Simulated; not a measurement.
# Gd2Sb2, PBE +U: a self-consistent calculation at fixed positions

Program: an electronic-structure code (development build), plane waves with its own PAW datasets. The cell is strained, with displaced atoms. It was generated, and needn't be a real material.

## Input

Lengths are in Å, energies in eV and positions fractional. Keys for the starting density, mixing and convergence are left out.

```yaml
crystal:
  lattice:
    - [-3.146342, -0.002783, 3.115497]
    - [3.126558, 0.018358, 3.095713]
    - [0.021141, 6.230538, 0.015574]
  atoms:
    - { symbol: Gd, position: [0.003589, 0.982021, 0.992452] }
    - { symbol: Gd, position: [0.522652, 0.534532, 0.492941] }
    - { symbol: Sb, position: [0.981512, 0.988588, 0.50361] }
    - { symbol: Sb, position: [0.445761, 0.537291, 0.993242] }
kpoints:
  mp_grid: { grid: [4, 4, 3], shift: [0.0, 0.5, 0.0] }
magnetization:
  spin_polarized: true
scf:
  occupations: { method: fermi_dirac }
hamiltonian:
  pseudopotentials: { kind: paw }
  xc: pbe
  hubbard:
    projectors: all-electron-ortho-atomic
    sites: [{ species: Gd, l: f, u: 6.72, j: 0.65 }]
basis:
  ecutwfc: 420
```

## Result

- Free energy: -31637.1681 eV per cell, -7909.2920 eV per atom (its zero depends on the PAW datasets)
- Energy extrapolated to zero smearing: -31637.1598 eV per cell
- Valence electrons: 66
- k-points at the start of the run: 24
- Spin: collinear
- Total spin moment of the cell: about 0.0 μB

Electrons near each atom are the smooth valence density's integral over a sphere (radii in Å: Gd 1.40, Sb 1.40). The spheres may overlap, only waves up to 11 Å⁻¹ are summed, and the values aren't ionic charges. The spin moments are the program's own, from other spheres that don't overlap.

| Atom | Electrons | Spin moment, μB |
|---|---|---|
| Gd 1 | 15.69 | -7.02 |
| Gd 2 | 15.66 | 7.03 |
| Sb 3 | 13.33 | -0.03 |
| Sb 4 | 13.34 | 0.02 |

Long-wave Fourier components of the smooth valence density, as the integral over the cell of the density times exp(-iG·r), in electrons:

| h k l | d, Å | Re | Im |
|---|---|---|---|
| 0 0 1 | 6.230 | 0.00 | 0.90 |
| 1 0 0 | 4.428 | 0.72 | -0.93 |
| 0 1 0 | 4.399 | 0.53 | 7.94 |
| 1 0 -1 | 3.611 | 3.57 | -7.53 |
| 0 1 1 | 3.608 | 3.12 | 1.32 |
| 1 0 1 | 3.607 | 3.98 | -5.70 |
| 0 1 -1 | 3.580 | 3.25 | -0.46 |
| 1 -1 0 | 3.136 | 38.3 | 4.81 |
| 0 0 2 | 3.115 | 39.6 | 2.31 |
| 1 1 0 | 3.106 | 38.6 | -0.06 |
| 1 -1 -1 | 2.809 | -1.36 | 1.63 |
| 1 -1 1 | 2.794 | -1.56 | 2.66 |
| 1 1 1 | 2.785 | 0.47 | 4.17 |
| 1 1 -1 | 2.774 | 0.98 | 2.97 |

This state isn't known to be the ground state.
